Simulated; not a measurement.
# Os4Th2, PBE: a self-consistent calculation at fixed positions

Program: an electronic-structure code (development build), plane waves with its own PAW datasets. The cell is strained, with displaced atoms. It was generated, and needn't be a real material.

## Input

Lengths are in Å, energies in eV and positions fractional. Keys for the starting density, mixing and convergence are left out.

```yaml
crystal:
  lattice:
    - [-0.007531, 3.902397, 3.863774]
    - [3.889915, 0.007855, 3.848389]
    - [3.895954, 3.89305, 0.001816]
  atoms:
    - { symbol: Os, position: [0.64646, 0.677657, 0.591983] }
    - { symbol: Os, position: [0.118947, 0.66343, 0.621634] }
    - { symbol: Os, position: [0.641573, 0.59896, 0.125142] }
    - { symbol: Os, position: [0.625262, 0.130012, 0.626875] }
    - { symbol: Th, position: [0.027776, 0.947644, 0.012271] }
    - { symbol: Th, position: [0.262902, 0.24844, 0.244111] }
kpoints:
  mp_grid: { grid: [4, 4, 4], shift: [0.5, 0.0, 0.5] }
magnetization:
  spin_polarized: false
scf:
  occupations: { method: fermi_dirac }
  lower_state_search: "off"
hamiltonian:
  pseudopotentials: { kind: paw }
  xc: pbe
basis:
  ecutwfc: 420
```

## Result

- Free energy: -72006.3947 eV per cell, -12001.0658 eV per atom (its zero depends on the PAW datasets)
- Energy extrapolated to zero smearing: -72006.2961 eV per cell
- Valence electrons: 88
- k-points at the start of the run: 32
- Spin: not polarised

Electrons near each atom are the smooth valence density's integral over a sphere (radii in Å: Os 1.40, Th 1.40). The spheres may overlap, only waves up to 11 Å⁻¹ are summed, and the values aren't ionic charges.

| Atom | Electrons |
|---|---|
| Os 1 | 15.01 |
| Os 2 | 14.97 |
| Os 3 | 14.92 |
| Os 4 | 14.95 |
| Th 5 | 8.77 |
| Th 6 | 8.72 |

Long-wave Fourier components of the smooth valence density, as its integral over the cell times exp(-iG·r), in electrons:

| h k l | d, Å | Re | Im |
|---|---|---|---|
| 1 0 0 | 4.495 | -8.47 | 11.4 |
| 1 1 1 | 4.483 | -9.48 | -10.7 |
| 0 0 1 | 4.480 | -11.8 | 7.71 |
| 0 1 0 | 4.471 | -6.59 | 15.0 |
| 0 1 1 | 3.897 | -5.41 | 1.42 |
| 1 0 1 | 3.894 | 1.02 | -1.27 |
| 1 1 0 | 3.855 | -1.78 | 2.33 |
| 1 -1 0 | 2.755 | 5.62 | -4.97 |
| 1 1 2 | 2.754 | 6.05 | -1.84 |
| 2 1 1 | 2.746 | 6.77 | 2.99 |
| 1 0 -1 | 2.745 | 5.63 | -2.67 |
| 1 2 1 | 2.736 | 6.29 | 4.86 |
| 0 1 -1 | 2.733 | 4.44 | -6.38 |
| 1 -1 -1 | 2.351 | 11.0 | 10.5 |

This state isn't known to be the ground state.
